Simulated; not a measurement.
# Ca2Ge4P4, r2SCAN: a self-consistent calculation at fixed positions

Program: an electronic-structure code (development build), plane waves with its own PAW datasets. The cell is a known structure type with other elements put in, at an estimated volume. It was generated, and needn't be a real material.

## Input

Lengths are in Å, energies in eV and positions fractional. Keys for the starting density, mixing and convergence are left out.

```yaml
crystal:
  lattice:
    - [1.920515, 3.326425, 0.0]
    - [-1.920515, 3.326425, 0.0]
    - [0.0, 0.0, 16.624725]
  atoms:
    - { symbol: Ca, position: [0.0, 0.0, 0.5] }
    - { symbol: Ca, position: [0.0, 0.0, 0.0] }
    - { symbol: Ge, position: [0.6667, 0.6666, 0.32934] }
    - { symbol: Ge, position: [0.3334, 0.3333, 0.82934] }
    - { symbol: Ge, position: [0.6667, 0.6666, 0.17066] }
    - { symbol: Ge, position: [0.3333, 0.3333, 0.67066] }
    - { symbol: P, position: [0.3333, 0.3334, 0.39679] }
    - { symbol: P, position: [0.6666, 0.6667, 0.89679] }
    - { symbol: P, position: [0.3333, 0.3334, 0.10321] }
    - { symbol: P, position: [0.6667, 0.6667, 0.60321] }
kpoints:
  mp_grid: { grid: [5, 5, 1], shift: [0.0, 0.0, 0.0] }
magnetization:
  spin_polarized: false
scf:
  occupations: { method: fermi_dirac }
  lower_state_search: "off"
hamiltonian:
  pseudopotentials: { kind: paw }
  xc: r2scan
basis:
  ecutwfc: 500
```

## Result

- Free energy: -23894.5104 eV per cell, -2389.4510 eV per atom (its zero depends on the PAW datasets)
- Energy extrapolated to zero smearing: -23894.4580 eV per cell
- Valence electrons: 96
- k-points at the start of the run: 9
- Spin: not polarised

Electrons near each atom are the smooth valence density's integral over a sphere (radii in Å: Ca 1.40, Ge 1.40, P 1.39). The spheres may overlap, only waves up to 11 Å⁻¹ are summed, and the values aren't ionic charges.

| Atom | Electrons |
|---|---|
| Ca 1 | 8.59 |
| Ca 2 | 8.59 |
| Ge 3 | 12.91 |
| Ge 4 | 12.91 |
| Ge 5 | 12.91 |
| Ge 6 | 12.91 |
| P 7 | 4.65 |
| P 8 | 4.65 |
| P 9 | 4.65 |
| P 10 | 4.65 |

Long-wave Fourier components of the smooth valence density, as its integral over the cell times exp(-iG·r), in electrons:

| h k l | d, Å | Re | Im |
|---|---|---|---|
| 0 0 2 | 8.312 | -5.69 | 0.00 |
| 0 0 4 | 4.156 | -14.4 | 0.00 |
| 0 1 0 | 3.326 | -12.8 | 0.00 |
| 1 1 0 | 3.326 | -12.8 | 0.00 |
| 1 0 0 | 3.326 | -12.8 | 0.00 |
| 0 1 1 | 3.262 | 26.3 | 0.01 |
| 0 1 -1 | 3.262 | -26.3 | -0.01 |
| 1 0 1 | 3.262 | 26.3 | 0.00 |
| 1 0 -1 | 3.262 | -26.3 | 0.01 |
| 1 1 1 | 3.262 | -26.3 | 0.00 |
| 1 1 -1 | 3.262 | 26.3 | 0.01 |
| 0 1 2 | 3.088 | 21.2 | 0.00 |
| 0 1 -2 | 3.088 | 21.2 | 0.00 |
| 1 0 2 | 3.088 | 21.2 | -0.01 |

This state isn't known to be the ground state.
